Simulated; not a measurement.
# PbCs2Cl6, PBE: a self-consistent calculation at fixed positions

Program: an electronic-structure code (development build), plane waves with its own PAW datasets. The cell is strained, with displaced atoms. It was generated, and needn't be a real material.

## Input

Lengths are in Å, energies in eV and positions fractional. Keys for the starting density, mixing and convergence are left out.

```yaml
crystal:
  lattice:
    - [-0.086868, 5.50111, 5.247604]
    - [5.229864, 0.108196, 5.05254]
    - [5.252529, 5.328712, 0.085531]
  atoms:
    - { symbol: Pb, position: [0.013952, 0.0068, 0.96723] }
    - { symbol: Cs, position: [0.244464, 0.252198, 0.257706] }
    - { symbol: Cs, position: [0.736465, 0.75575, 0.75402] }
    - { symbol: Cl, position: [0.762848, 0.228502, 0.256848] }
    - { symbol: Cl, position: [0.249348, 0.772407, 0.232685] }
    - { symbol: Cl, position: [0.227939, 0.758455, 0.759461] }
    - { symbol: Cl, position: [0.753882, 0.241668, 0.763913] }
    - { symbol: Cl, position: [0.240509, 0.238435, 0.768094] }
    - { symbol: Cl, position: [0.768641, 0.749642, 0.227463] }
kpoints:
  mp_grid: { grid: [3, 3, 3], shift: [0.5, 0.0, 0.5] }
magnetization:
  spin_polarized: false
scf:
  occupations: { method: fermi_dirac }
  lower_state_search: "off"
hamiltonian:
  pseudopotentials: { kind: paw }
  xc: pbe
basis:
  ecutwfc: 420
```

## Result

- Free energy: -29736.5446 eV per cell, -3304.0605 eV per atom (its zero depends on the PAW datasets)
- Energy extrapolated to zero smearing: -29736.5443 eV per cell
- Valence electrons: 74
- k-points at the start of the run: 14
- Spin: not polarised

Electrons near each atom are the smooth valence density's integral over a sphere (radii in Å: Pb 1.40, Cs 1.40, Cl 1.28). The spheres may overlap, only waves up to 11 Å⁻¹ are summed, and the values aren't ionic charges.

| Atom | Electrons |
|---|---|
| Pb 1 | 12.04 |
| Cs 2 | 6.68 |
| Cs 3 | 6.68 |
| Cl 4 | 6.16 |
| Cl 5 | 6.17 |
| Cl 6 | 6.23 |
| Cl 7 | 6.20 |
| Cl 8 | 6.24 |
| Cl 9 | 6.17 |

Long-wave Fourier components of the smooth valence density, as the integral over the cell of the density times exp(-iG·r), in electrons:

| h k l | d, Å | Re | Im |
|---|---|---|---|
| 1 0 0 | 6.235 | 13.8 | -0.94 |
| 1 1 1 | 6.099 | 11.9 | 0.77 |
| 0 0 1 | 5.968 | 13.8 | 2.15 |
| 0 1 0 | 5.929 | 14.2 | -0.43 |
| 1 0 1 | 5.355 | 10.0 | 0.58 |
| 0 1 1 | 5.284 | 9.97 | 2.84 |
| 1 1 0 | 5.101 | 10.1 | -1.73 |
| 2 1 1 | 3.796 | 8.43 | 1.38 |
| 1 -1 0 | 3.782 | 8.61 | -0.47 |
| 1 1 2 | 3.740 | 7.93 | 3.09 |
| 1 0 -1 | 3.708 | 8.21 | -2.29 |
| 1 2 1 | 3.633 | 8.11 | -1.76 |
| 0 1 -1 | 3.599 | 8.04 | -0.98 |
| 2 0 1 | 3.277 | 9.50 | 0.29 |

This state isn't known to be the ground state.
